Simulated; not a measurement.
# Y2Ti2I2O5, r2SCAN: a self-consistent calculation at fixed positions

Program: an electronic-structure code (development build), plane waves with its own PAW datasets. The cell is a known structure type with other elements put in, then strained and with its atoms displaced. It was generated, and needn't be a real material.

## Input

Lengths are in Å, energies in eV and positions fractional. Keys for the starting density, mixing and convergence are left out.

```yaml
crystal:
  lattice:
    - [0.11436, 3.971437, -0.085636]
    - [4.124662, 0.11436, -0.032091]
    - [2.21566, 2.299473, -12.89386]
  atoms:
    - { symbol: "Y", position: [0.328859, 0.343075, 0.331115] }
    - { symbol: "Y", position: [0.661785, 0.668367, 0.667979] }
    - { symbol: Ti, position: [0.084508, 0.083011, 0.844469] }
    - { symbol: Ti, position: [0.923215, 0.927951, 0.154307] }
    - { symbol: I, position: [0.213512, 0.205021, 0.59273] }
    - { symbol: I, position: [0.80561, 0.792762, 0.406003] }
    - { symbol: O, position: [0.602711, 0.10276, 0.808102] }
    - { symbol: O, position: [0.096274, 0.598605, 0.804862] }
    - { symbol: O, position: [0.40071, 0.904619, 0.193474] }
    - { symbol: O, position: [0.896963, 0.402658, 0.194927] }
    - { symbol: O, position: [0.008938, 0.005495, 0.996952] }
kpoints:
  mp_grid: { grid: [5, 5, 2], shift: [0.0, 0.0, 0.0] }
magnetization:
  spin_polarized: false
scf:
  occupations: { method: fermi_dirac }
  lower_state_search: "off"
hamiltonian:
  pseudopotentials: { kind: paw }
  xc: r2scan
basis:
  ecutwfc: 500
```

## Result

- Free energy: -30639.7523 eV per cell, -2785.4320 eV per atom (its zero depends on the PAW datasets)
- Energy extrapolated to zero smearing: -30639.6250 eV per cell
- Valence electrons: 110
- k-points at the start of the run: 26
- Spin: not polarised

Electrons near each atom are the smooth valence density's integral over a sphere (radii in Å: Y 1.40, Ti 1.40, I 1.40, O 0.95). The spheres may overlap, only waves up to 11 Å⁻¹ are summed, and the values aren't ionic charges.

| Atom | Electrons |
|---|---|
| Y 1 | 8.80 |
| Y 2 | 8.79 |
| Ti 3 | 11.04 |
| Ti 4 | 10.94 |
| I 5 | 15.30 |
| I 6 | 15.30 |
| O 7 | 5.65 |
| O 8 | 5.62 |
| O 9 | 5.65 |
| O 10 | 5.62 |
| O 11 | 5.59 |

Long-wave Fourier components of the smooth valence density, as its integral over the cell times exp(-iG·r), in electrons:

| h k l | d, Å | Re | Im |
|---|---|---|---|
| 0 0 1 | 12.826 | -10.3 | 0.01 |
| 0 0 2 | 6.413 | -16.9 | 0.29 |
| 0 0 3 | 4.275 | -11.2 | 0.43 |
| 0 1 1 | 4.076 | 21.4 | -0.46 |
| 0 1 0 | 4.059 | 19.8 | -0.56 |
| 1 0 1 | 3.942 | 20.4 | -0.81 |
| 1 0 0 | 3.894 | 20.1 | -1.00 |
| 0 1 2 | 3.731 | 1.53 | -0.64 |
| 0 1 -1 | 3.692 | 1.72 | -0.87 |
| 1 0 2 | 3.654 | 1.22 | 1.19 |
| 1 0 -1 | 3.542 | 0.91 | 1.00 |
| 0 1 3 | 3.233 | 9.23 | 1.29 |
| 0 0 4 | 3.206 | -23.3 | -0.10 |
| 1 0 3 | 3.201 | 9.51 | -1.55 |

This state isn't known to be the ground state.
